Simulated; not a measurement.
# Sr4Ge2Se6, a composed functional: a self-consistent calculation at fixed positions

Program: an electronic-structure code (development build), plane waves with its own PAW datasets. The cell is a known structure type with other elements put in, at an estimated volume. It was generated, and needn't be a real material.

## Input

Lengths are in Å, energies in eV and positions fractional. Keys for the starting density, mixing and convergence are left out.

```yaml
crystal:
  lattice:
    - [7.358559, 0.0, 0.0]
    - [3.67928, -6.446551, 0.0]
    - [2.33644, 0.0, -6.978018]
  atoms:
    - { symbol: Sr, position: [0.91333, 0.17314, 0.50006] }
    - { symbol: Sr, position: [0.08647, 0.82686, 6.0e-05] }
    - { symbol: Sr, position: [0.26812, 0.49354, 0.49537] }
    - { symbol: Sr, position: [0.76166, 0.50646, 0.99537] }
    - { symbol: Ge, position: [0.61403, 0.82826, 0.47698] }
    - { symbol: Ge, position: [0.44229, 0.17174, 0.97698] }
    - { symbol: Se, position: [0.3054, 0.1622, 0.35999] }
    - { symbol: Se, position: [0.4676, 0.8378, 0.85999] }
    - { symbol: Se, position: [0.63438, 0.50884, 0.36828] }
    - { symbol: Se, position: [0.14322, 0.49116, 0.86828] }
    - { symbol: Se, position: [0.9764, 0.8315, 0.37532] }
    - { symbol: Se, position: [0.8079, 0.1685, 0.87532] }
kpoints:
  mp_grid: { grid: [3, 3, 3], shift: [0.0, 0.0, 0.0] }
magnetization:
  spin_polarized: false
scf:
  occupations: { method: fermi_dirac }
  lower_state_search: "off"
hamiltonian:
  pseudopotentials: { kind: paw }
  xc: { exchange: { b88: 0.66, slater: 0.34 }, correlation: pbe }
basis:
  ecutwfc: 420
```

## Result

- Free energy: -55156.0961 eV per cell, -4596.3413 eV per atom (its zero depends on the PAW datasets)
- Energy extrapolated to zero smearing: -55156.0941 eV per cell
- Valence electrons: 164
- k-points at the start of the run: 10
- Spin: not polarised

Electrons near each atom are the smooth valence density's integral over a sphere (radii in Å: Sr 1.40, Ge 1.40, Se 1.40). The spheres may overlap, only waves up to 11 Å⁻¹ are summed, and the values aren't ionic charges.

| Atom | Electrons |
|---|---|
| Sr 1 | 8.41 |
| Sr 2 | 8.41 |
| Sr 3 | 8.43 |
| Sr 4 | 8.43 |
| Ge 5 | 12.72 |
| Ge 6 | 12.72 |
| Se 7 | 15.17 |
| Se 8 | 15.17 |
| Se 9 | 15.36 |
| Se 10 | 15.36 |
| Se 11 | 15.34 |
| Se 12 | 15.34 |

Long-wave Fourier components of the smooth valence density, as its integral over the cell times exp(-iG·r), in electrons:

| h k l | d, Å | Re | Im |
|---|---|---|---|
| 0 1 0 | 6.447 | 3.67 | 0.00 |
| 1 1 0 | 6.137 | -8.00 | 2.39 |
| 1 0 0 | 6.137 | -8.00 | 2.39 |
| 1 1 1 | 5.419 | -0.84 | 5.19 |
| 1 0 1 | 5.419 | 0.84 | -5.19 |
| 0 1 1 | 4.735 | 2.95 | -10.5 |
| 0 1 -1 | 4.735 | -2.95 | -10.5 |
| 1 1 -1 | 4.078 | 1.89 | 5.03 |
| 1 0 -1 | 4.078 | -1.89 | -5.03 |
| 1 2 0 | 3.659 | 1.42 | 0.14 |
| 1 -1 0 | 3.659 | 1.42 | 0.14 |
| 0 0 2 | 3.489 | 35.2 | 78.3 |
| 2 1 0 | 3.489 | 53.9 | 61.9 |
| 1 2 1 | 3.488 | 73.3 | 39.3 |

This state isn't known to be the ground state.
